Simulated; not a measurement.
# Cu2H2, r2SCAN0: a self-consistent calculation at fixed positions

Program: an electronic-structure code (development build), plane waves with its own PAW datasets. The cell is strained, with displaced atoms. It was generated, and needn't be a real material.

## Input

Lengths are in Å, energies in eV and positions fractional. Keys for the starting density, mixing and convergence are left out.

```yaml
crystal:
  lattice:
    - [1.458945, 2.53891, -0.009644]
    - [-1.449339, 2.533365, -0.002423]
    - [-0.011516, -0.011112, 4.645179]
  atoms:
    - { symbol: Cu, position: [0.352383, 0.3102, 0.984848] }
    - { symbol: Cu, position: [0.675796, 0.672875, 0.515355] }
    - { symbol: H, position: [0.340562, 0.327267, 0.403242] }
    - { symbol: H, position: [0.670741, 0.675783, 0.890356] }
kpoints:
  mp_grid: { grid: [5, 5, 2], shift: [0, 0, 0] }
magnetization:
  spin_polarized: false
scf:
  occupations: { method: fermi_dirac }
hamiltonian:
  pseudopotentials: { kind: paw }
  xc: r2scan0
basis:
  ecutwfc: 500
```

## Result

The hybrid ran on the mesh above. Its free energy and density were then corrected to a 7×7×4 mesh, by adding the change that an r2SCAN run showed between the two meshes.

- Free energy: -13289.6907 eV per cell, -3322.4227 eV per atom (its zero depends on the PAW datasets)
- Valence electrons: 40
- k-points at the start of the run: 26
- Spin: not polarised

Electrons near each atom are the smooth valence density's integral over a sphere (radii in Å: Cu 1.40, H 0.66). The spheres may overlap, only waves up to 11 Å⁻¹ are summed, and the values aren't ionic charges.

| Atom | Electrons |
|---|---|
| Cu 1 | 18.61 |
| Cu 2 | 18.65 |
| H 3 | 0.71 |
| H 4 | 0.75 |

Long-wave Fourier components of the smooth valence density, as the integral over the cell of the density times exp(-iG·r), in electrons:

| h k l | d, Å | Re | Im |
|---|---|---|---|
| 0 0 1 | 4.645 | -0.04 | 3.29 |
| 1 1 0 | 2.536 | -15.5 | 0.56 |
| 1 0 0 | 2.527 | -14.7 | 1.27 |
| 0 1 0 | 2.519 | -11.7 | -0.59 |
| 0 0 2 | 2.322 | 25.3 | 1.04 |
| 1 1 -1 | 2.230 | 0.21 | 21.3 |
| 1 0 -1 | 2.226 | -1.16 | -18.9 |
| 1 1 1 | 2.221 | 1.20 | 18.5 |
| 0 1 1 | 2.216 | 0.70 | -22.6 |
| 1 0 1 | 2.214 | -2.48 | -21.4 |
| 0 1 -1 | 2.212 | 1.72 | -20.6 |
| 1 1 -2 | 1.717 | -7.81 | 0.67 |
| 1 0 -2 | 1.716 | -13.7 | 1.47 |
| 0 1 2 | 1.709 | -4.86 | -0.59 |

This state isn't known to be the ground state.
